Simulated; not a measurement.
# Ni2Si2Ca, PBE: a self-consistent calculation at fixed positions

Program: an electronic-structure code (development build), plane waves with its own PAW datasets. The cell matches entry 1521052 of the Crystallography Open Database, at 1.023 times its volume per atom.

## Input

Lengths are in Å, energies in eV and positions fractional. Keys for the starting density, mixing and convergence are left out.

```yaml
crystal:
  lattice:
    - [0.0, 4.017489, 0.0]
    - [4.017489, 0.0, 0.0]
    - [2.008744, 2.008744, -4.872981]
  atoms:
    - { symbol: Ni, position: [0.25, 0.75, 0.5] }
    - { symbol: Ni, position: [0.75, 0.25, 0.5] }
    - { symbol: Si, position: [0.3711, 0.3711, 0.2578] }
    - { symbol: Si, position: [0.6289, 0.6289, 0.7422] }
    - { symbol: Ca, position: [0.0, 0.0, 0.0] }
kpoints:
  mp_grid: { grid: [5, 5, 4], shift: [0.0, 0.0, 0.0] }
magnetization:
  spin_polarized: false
scf:
  occupations: { method: fermi_dirac }
  lower_state_search: "off"
hamiltonian:
  pseudopotentials: { kind: paw }
  xc: pbe
basis:
  ecutwfc: 420
```

## Result

- Free energy: -14771.1894 eV per cell, -2954.2379 eV per atom (its zero depends on the PAW datasets)
- Energy extrapolated to zero smearing: -14771.1417 eV per cell
- Valence electrons: 54
- k-points at the start of the run: 33
- Spin: not polarised

Electrons near each atom are the smooth valence density's integral over a sphere (radii in Å: Ni 1.38, Si 1.40, Ca 1.40). The spheres may overlap, only waves up to 11 Å⁻¹ are summed, and the values aren't ionic charges.

| Atom | Electrons |
|---|---|
| Ni 1 | 17.84 |
| Ni 2 | 17.84 |
| Si 3 | 3.59 |
| Si 4 | 3.59 |
| Ca 5 | 8.53 |

Long-wave Fourier components of the smooth valence density, as its integral over the cell times exp(-iG·r), in electrons:

| h k l | d, Å | Re | Im |
|---|---|---|---|
| 0 0 1 | 4.873 | -24.7 | 0.00 |
| 0 1 1 | 3.714 | 4.20 | 0.00 |
| 1 0 1 | 3.714 | 4.20 | 0.00 |
| 0 1 0 | 3.714 | 4.20 | 0.00 |
| 1 0 0 | 3.714 | 4.20 | 0.00 |
| 1 1 1 | 2.841 | -19.4 | 0.00 |
| 1 -1 0 | 2.841 | -19.4 | 0.00 |
| 0 1 2 | 2.526 | 5.62 | 0.00 |
| 0 1 -1 | 2.526 | 5.62 | 0.00 |
| 1 0 2 | 2.526 | 5.62 | 0.00 |
| 1 0 -1 | 2.526 | 5.62 | 0.00 |
| 1 1 2 | 2.454 | 28.9 | 0.00 |
| 1 -1 1 | 2.454 | 28.9 | 0.00 |
| 1 -1 -1 | 2.454 | 28.9 | 0.00 |

This state isn't known to be the ground state.
